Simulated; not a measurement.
# In2Sb4S8Br2, PBE: a self-consistent calculation at fixed positions

Program: an electronic-structure code (development build), plane waves with its own PAW datasets. The cell is strained, with displaced atoms. It was generated, and needn't be a real material.

## Input

Lengths are in Å, energies in eV and positions fractional. Keys for the starting density, mixing and convergence are left out.

```yaml
crystal:
  lattice:
    - [-0.044116, 3.856333, 0.133834]
    - [10.274263, -2.043259, -0.063893]
    - [-4.509211, 1.626004, -10.190075]
  atoms:
    - { symbol: In, position: [0.339365, 0.110372, 0.43395] }
    - { symbol: In, position: [0.672282, 0.894008, 0.555252] }
    - { symbol: Sb, position: [0.031531, 0.310612, 0.21835] }
    - { symbol: Sb, position: [0.970383, 0.696182, 0.783828] }
    - { symbol: Sb, position: [0.716264, 0.312718, 0.904619] }
    - { symbol: Sb, position: [0.285943, 0.682947, 0.098122] }
    - { symbol: S, position: [0.193052, 0.075606, 0.652023] }
    - { symbol: S, position: [0.785006, 0.926879, 0.346922] }
    - { symbol: S, position: [0.317941, 0.5054, 0.868688] }
    - { symbol: S, position: [0.66696, 0.4909, 0.125294] }
    - { symbol: S, position: [0.112598, 0.180326, 0.977236] }
    - { symbol: S, position: [0.91523, 0.828367, 0.028883] }
    - { symbol: S, position: [0.460498, 0.128894, 0.210213] }
    - { symbol: S, position: [0.536577, 0.857587, 0.791443] }
    - { symbol: Br, position: [0.898742, 0.33059, 0.541902] }
    - { symbol: Br, position: [0.094195, 0.673023, 0.462578] }
kpoints:
  mp_grid: { grid: [5, 2, 2], shift: [0.0, 0.5, 0.0] }
magnetization:
  spin_polarized: false
scf:
  occupations: { method: fermi_dirac, width: 0.1298 }
  lower_state_search: "off"
hamiltonian:
  pseudopotentials: { kind: paw }
  xc: pbe
basis:
  ecutwfc: 420
```

## Result

- Free energy: -49922.8151 eV per cell, -3120.1759 eV per atom (its zero depends on the PAW datasets)
- Energy extrapolated to zero smearing: -49922.8132 eV per cell
- Valence electrons: 148
- k-points at the start of the run: 10
- Spin: not polarised

Electrons near each atom are the smooth valence density's integral over a sphere (radii in Å: In 1.40, Sb 1.40, S 1.32, Br 1.40). The spheres may overlap, only waves up to 11 Å⁻¹ are summed, and the values aren't ionic charges.

| Atom | Electrons |
|---|---|
| In 1 | 11.39 |
| In 2 | 11.40 |
| Sb 3 | 12.90 |
| Sb 4 | 12.97 |
| Sb 5 | 12.94 |
| Sb 6 | 12.90 |
| S 7 | 5.31 |
| S 8 | 5.34 |
| S 9 | 5.27 |
| S 10 | 5.32 |
| S 11 | 5.28 |
| S 12 | 5.23 |
| S 13 | 5.23 |
| S 14 | 5.30 |
| Br 15 | 6.05 |
| Br 16 | 6.06 |

Long-wave Fourier components of the smooth valence density, as its integral over the cell times exp(-iG·r), in electrons:

| h k l | d, Å | Re | Im |
|---|---|---|---|
| 0 0 1 | 10.237 | 8.81 | -0.90 |
| 0 1 0 | 9.383 | 2.90 | -0.15 |
| 0 1 -1 | 8.937 | -12.6 | 0.34 |
| 0 1 1 | 5.844 | -41.1 | -0.55 |
| 0 1 -2 | 5.525 | -3.24 | -1.23 |
| 0 0 2 | 5.119 | 7.69 | 0.65 |
| 0 2 -1 | 5.116 | -13.1 | 1.45 |
| 0 2 0 | 4.692 | -26.8 | 0.61 |
| 0 2 -2 | 4.469 | 2.96 | 1.61 |
| 0 1 2 | 3.884 | 18.1 | 0.66 |
| 1 0 0 | 3.773 | 11.1 | -0.18 |
| 1 -1 1 | 3.752 | 6.95 | 0.16 |
| 0 2 1 | 3.734 | -19.8 | -1.11 |
| 1 -1 0 | 3.734 | -13.7 | 0.22 |

This state isn't known to be the ground state.
